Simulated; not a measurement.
# Te8Au2AgCd, PBE: a self-consistent calculation at fixed positions

Program: an electronic-structure code (development build), plane waves with its own PAW datasets. The cell is a crystal's, with a point defect. It was generated, and needn't be a real material.

## Input

Lengths are in Å, energies in eV and positions fractional. Keys for the starting density, mixing and convergence are left out.

```yaml
crystal:
  lattice:
    - [-3.105739, 0.047029, 8.387401]
    - [-0.049078, 4.521445, 0.007241]
    - [-9.244763, 0.097937, -0.076367]
  atoms:
    - { symbol: Te, position: [0.999847, 0.038094, 0.699129] }
    - { symbol: Te, position: [0.498521, 0.038607, 0.799427] }
    - { symbol: Te, position: [0.00735, 0.983122, 0.29209] }
    - { symbol: Te, position: [0.498574, 0.967061, 0.199891] }
    - { symbol: Au, position: [0.993642, 0.006122, 0.000651] }
    - { symbol: Au, position: [0.492662, 0.990308, 0.499263] }
    - { symbol: Ag, position: [0.250925, 0.434372, 0.244622] }
    - { symbol: Cd, position: [0.756742, 0.570439, 0.743622] }
    - { symbol: Te, position: [0.238474, 0.441518, 0.955478] }
    - { symbol: Te, position: [0.264531, 0.421729, 0.545592] }
    - { symbol: Te, position: [0.770314, 0.570427, 0.039006] }
    - { symbol: Te, position: [0.730096, 0.56755, 0.462192] }
kpoints:
  mp_grid: { grid: [2, 4, 2], shift: [0.0, 0.0, 0.0] }
magnetization:
  spin_polarized: false
scf:
  occupations: { method: fermi_dirac }
  lower_state_search: "off"
hamiltonian:
  pseudopotentials: { kind: paw }
  xc: pbe
basis:
  ecutwfc: 420
```

## Result

- Free energy: -97984.0733 eV per cell, -8165.3394 eV per atom (its zero depends on the PAW datasets)
- Energy extrapolated to zero smearing: -97984.0058 eV per cell
- Valence electrons: 205
- k-points at the start of the run: 12
- Spin: not polarised

Electrons near each atom are the smooth valence density's integral over a sphere (radii in Å: Te 1.40, Au 1.40, Ag 1.40, Cd 1.40). The spheres may overlap, only waves up to 11 Å⁻¹ are summed, and the values aren't ionic charges.

| Atom | Electrons |
|---|---|
| Te 1 | 14.05 |
| Te 2 | 14.01 |
| Te 3 | 13.98 |
| Te 4 | 13.99 |
| Au 5 | 17.81 |
| Au 6 | 17.82 |
| Ag 7 | 18.02 |
| Cd 8 | 18.77 |
| Te 9 | 13.98 |
| Te 10 | 14.00 |
| Te 11 | 14.02 |
| Te 12 | 14.02 |

Long-wave Fourier components of the smooth valence density, as its integral over the cell times exp(-iG·r), in electrons:

| h k l | d, Å | Re | Im |
|---|---|---|---|
| 0 0 1 | 8.695 | 0.43 | 1.70 |
| 1 0 0 | 8.413 | 0.44 | -0.29 |
| 1 0 1 | 7.438 | 1.51 | 0.72 |
| 1 0 -1 | 5.224 | 42.3 | -0.39 |
| 1 0 2 | 4.542 | -0.73 | -0.94 |
| 0 1 0 | 4.521 | 4.60 | -0.82 |
| 2 0 1 | 4.420 | -1.80 | 0.23 |
| 0 0 2 | 4.347 | 0.14 | -3.81 |
| 2 0 0 | 4.206 | -0.96 | 3.91 |
| 0 1 1 | 4.043 | 0.97 | -2.05 |
| 1 1 0 | 3.988 | -31.6 | -3.22 |
| 0 1 -1 | 3.980 | -0.84 | 1.94 |
| 1 -1 0 | 3.976 | 31.2 | 0.72 |
| 1 1 1 | 3.897 | 26.9 | 2.20 |

This state isn't known to be the ground state.
